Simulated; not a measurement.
# Rh2Sb4, r2SCAN: a self-consistent calculation at fixed positions

Program: an electronic-structure code (development build), plane waves with its own PAW datasets. The cell is a known structure type with other elements put in, at an estimated volume. It was generated, and needn't be a real material.

## Input

Lengths are in Å, energies in eV and positions fractional. Keys for the starting density, mixing and convergence are left out.

```yaml
crystal:
  lattice:
    - [-3.218069, 3.218069, 2.811591]
    - [3.218069, -3.218069, 2.811591]
    - [3.218069, 3.218069, -2.811591]
  atoms:
    - { symbol: Rh, position: [0.25, 0.25, 0.0] }
    - { symbol: Rh, position: [0.75, 0.75, 0.0] }
    - { symbol: Sb, position: [0.666, 0.166, 0.832] }
    - { symbol: Sb, position: [0.166, 0.334, 0.5] }
    - { symbol: Sb, position: [0.334, 0.834, 0.168] }
    - { symbol: Sb, position: [0.834, 0.666, 0.5] }
kpoints:
  mp_grid: { grid: [4, 4, 4], shift: [0.5, 0.5, 0.5] }
magnetization:
  spin_polarized: false
scf:
  occupations: { method: fermi_dirac }
  lower_state_search: "off"
hamiltonian:
  pseudopotentials: { kind: paw }
  xc: r2scan
basis:
  ecutwfc: 500
```

## Result

- Free energy: -38827.4627 eV per cell, -6471.2438 eV per atom (its zero depends on the PAW datasets)
- Energy extrapolated to zero smearing: -38827.4003 eV per cell
- Valence electrons: 94
- k-points at the start of the run: 11
- Spin: not polarised

Electrons near each atom are the smooth valence density's integral over a sphere (radii in Å: Rh 1.40, Sb 1.40). The spheres may overlap, only waves up to 11 Å⁻¹ are summed, and the values aren't ionic charges.

| Atom | Electrons |
|---|---|
| Rh 1 | 16.48 |
| Rh 2 | 16.48 |
| Sb 3 | 13.16 |
| Sb 4 | 13.16 |
| Sb 5 | 13.16 |
| Sb 6 | 13.16 |

Long-wave Fourier components of the smooth valence density, as its integral over the cell times exp(-iG·r), in electrons:

| h k l | d, Å | Re | Im |
|---|---|---|---|
| 0 0 1 | 4.551 | 15.9 | 0.00 |
| 1 -1 0 | 4.551 | 15.9 | 0.00 |
| 1 -1 -1 | 3.218 | 4.35 | 0.00 |
| 1 -1 1 | 3.218 | 4.35 | 0.00 |
| 1 1 -1 | 2.812 | 13.1 | 0.00 |
| 0 1 1 | 2.562 | 23.1 | 0.00 |
| 0 1 -2 | 2.562 | -23.1 | 0.00 |
| 1 0 -2 | 2.562 | 23.1 | 0.00 |
| 1 -2 0 | 2.562 | -23.1 | 0.00 |
| 1 -2 1 | 2.562 | 23.1 | 0.00 |
| 2 -1 0 | 2.562 | 23.1 | 0.00 |
| 2 -1 -1 | 2.562 | -23.1 | 0.00 |
| 1 0 1 | 2.562 | -23.1 | 0.00 |
| 2 0 -1 | 2.392 | -24.4 | 0.00 |

This state isn't known to be the ground state.
